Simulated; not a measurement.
# Bi2Rh2Cl2, BLYP: a self-consistent calculation at fixed positions

Program: an electronic-structure code (development build), plane waves with its own PAW datasets. The cell is a known structure type with other elements put in, at an estimated volume. It was generated, and needn't be a real material.

## Input

Lengths are in Å, energies in eV and positions fractional. Keys for the starting density, mixing and convergence are left out.

```yaml
crystal:
  lattice:
    - [3.96599986, 0.0, 0.0]
    - [0.0, 3.96599986, 0.0]
    - [0.0, 0.0, 7.50346374]
  atoms:
    - { symbol: Bi, position: [0.25, 0.25, 0.1714] }
    - { symbol: Bi, position: [0.75, 0.75, 0.8286] }
    - { symbol: Rh, position: [0.25, 0.75, 0.0] }
    - { symbol: Rh, position: [0.75, 0.25, 0.0] }
    - { symbol: Cl, position: [0.25, 0.25, 0.6459] }
    - { symbol: Cl, position: [0.75, 0.75, 0.3541] }
kpoints:
  mp_grid: { grid: [5, 5, 3], shift: [0.0, 0.0, 0.0] }
magnetization:
  spin_polarized: false
scf:
  occupations: { method: fermi_dirac }
  lower_state_search: "off"
hamiltonian:
  pseudopotentials: { kind: paw }
  xc: blyp
basis:
  ecutwfc: 420
```

## Result

- Free energy: -39848.2514 eV per cell, -6641.3752 eV per atom (its zero depends on the PAW datasets)
- Energy extrapolated to zero smearing: -39848.1950 eV per cell
- Valence electrons: 78
- k-points at the start of the run: 12
- Spin: not polarised

Electrons near each atom are the smooth valence density's integral over a sphere (radii in Å: Bi 1.40, Rh 1.40, Cl 1.28). The spheres may overlap, only waves up to 11 Å⁻¹ are summed, and the values aren't ionic charges.

| Atom | Electrons |
|---|---|
| Bi 1 | 13.50 |
| Bi 2 | 13.50 |
| Rh 3 | 17.21 |
| Rh 4 | 17.21 |
| Cl 5 | 6.18 |
| Cl 6 | 6.18 |

Long-wave Fourier components of the smooth valence density, as its integral over the cell times exp(-iG·r), in electrons:

| h k l | d, Å | Re | Im |
|---|---|---|---|
| 0 0 1 | 7.503 | 36.2 | 0.00 |
| 0 0 2 | 3.752 | 12.3 | 0.00 |
| 0 1 1 | 3.506 | -9.26 | 0.00 |
| 0 1 -1 | 3.506 | 9.26 | 0.00 |
| 1 0 1 | 3.506 | -9.26 | 0.00 |
| 1 0 -1 | 3.506 | 9.26 | 0.00 |
| 1 1 0 | 2.804 | -0.62 | 0.00 |
| 1 -1 0 | 2.804 | 0.62 | 0.00 |
| 0 1 2 | 2.725 | -17.7 | 0.00 |
| 0 1 -2 | 2.725 | 17.7 | 0.00 |
| 1 0 2 | 2.725 | -17.7 | 0.00 |
| 1 0 -2 | 2.725 | 17.7 | 0.00 |
| 1 1 1 | 2.627 | 16.1 | 0.00 |
| 1 1 -1 | 2.627 | 16.1 | 0.00 |

This state isn't known to be the ground state.
